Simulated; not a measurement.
# Au2SnGd, PBE: a self-consistent calculation at fixed positions

Program: an electronic-structure code (development build), plane waves with its own PAW datasets. The cell is a known structure type with other elements put in, then strained and with its atoms displaced. It was generated, and needn't be a real material.

## Input

Lengths are in Å, energies in eV and positions fractional. Keys for the starting density, mixing and convergence are left out.

```yaml
crystal:
  lattice:
    - [-0.005231, 3.496242, 3.389484]
    - [3.538668, -0.067541, 3.451793]
    - [3.472228, 3.492111, -0.0011]
  atoms:
    - { symbol: Au, position: [0.203261, 0.261467, 0.256211] }
    - { symbol: Au, position: [0.782382, 0.771579, 0.710691] }
    - { symbol: Sn, position: [0.935129, 0.023272, 0.990974] }
    - { symbol: Gd, position: [0.468092, 0.523524, 0.5383] }
kpoints:
  mp_grid: { grid: [5, 5, 5], shift: [0.5, 0.0, 0.0] }
magnetization:
  spin_polarized: false
scf:
  occupations: { method: fermi_dirac }
  lower_state_search: "off"
hamiltonian:
  pseudopotentials: { kind: paw }
  xc: pbe
basis:
  ecutwfc: 420
```

## Result

- Free energy: -41650.3939 eV per cell, -10412.5985 eV per atom (its zero depends on the PAW datasets)
- Energy extrapolated to zero smearing: -41649.9655 eV per cell
- Valence electrons: 70
- k-points at the start of the run: 63
- Spin: not polarised

Electrons near each atom are the smooth valence density's integral over a sphere (radii in Å: Au 1.40, Sn 1.40, Gd 1.40). The spheres may overlap, only waves up to 11 Å⁻¹ are summed, and the values aren't ionic charges.

| Atom | Electrons |
|---|---|
| Au 1 | 17.92 |
| Au 2 | 17.95 |
| Sn 3 | 12.26 |
| Gd 4 | 15.97 |

Long-wave Fourier components of the smooth valence density, as its integral over the cell times exp(-iG·r), in electrons:

| h k l | d, Å | Re | Im |
|---|---|---|---|
| 0 1 0 | 4.099 | -1.99 | 0.35 |
| 1 0 0 | 4.002 | 3.59 | 1.70 |
| 0 0 1 | 3.997 | -6.57 | 3.23 |
| 1 1 1 | 3.996 | -7.07 | 5.38 |
| 1 0 1 | 3.527 | -5.99 | -0.29 |
| 0 1 1 | 3.507 | -6.18 | -5.36 |
| 1 1 0 | 3.420 | -4.61 | 4.42 |
| 1 -1 0 | 2.512 | 32.9 | 9.42 |
| 0 1 -1 | 2.478 | 33.8 | -4.45 |
| 1 2 1 | 2.470 | 33.7 | -2.83 |
| 1 1 2 | 2.462 | 32.9 | 1.66 |
| 2 1 1 | 2.434 | 30.8 | 6.03 |
| 1 0 -1 | 2.428 | 31.1 | 4.86 |
| 1 -1 1 | 2.146 | -1.46 | 2.79 |

This state isn't known to be the ground state.
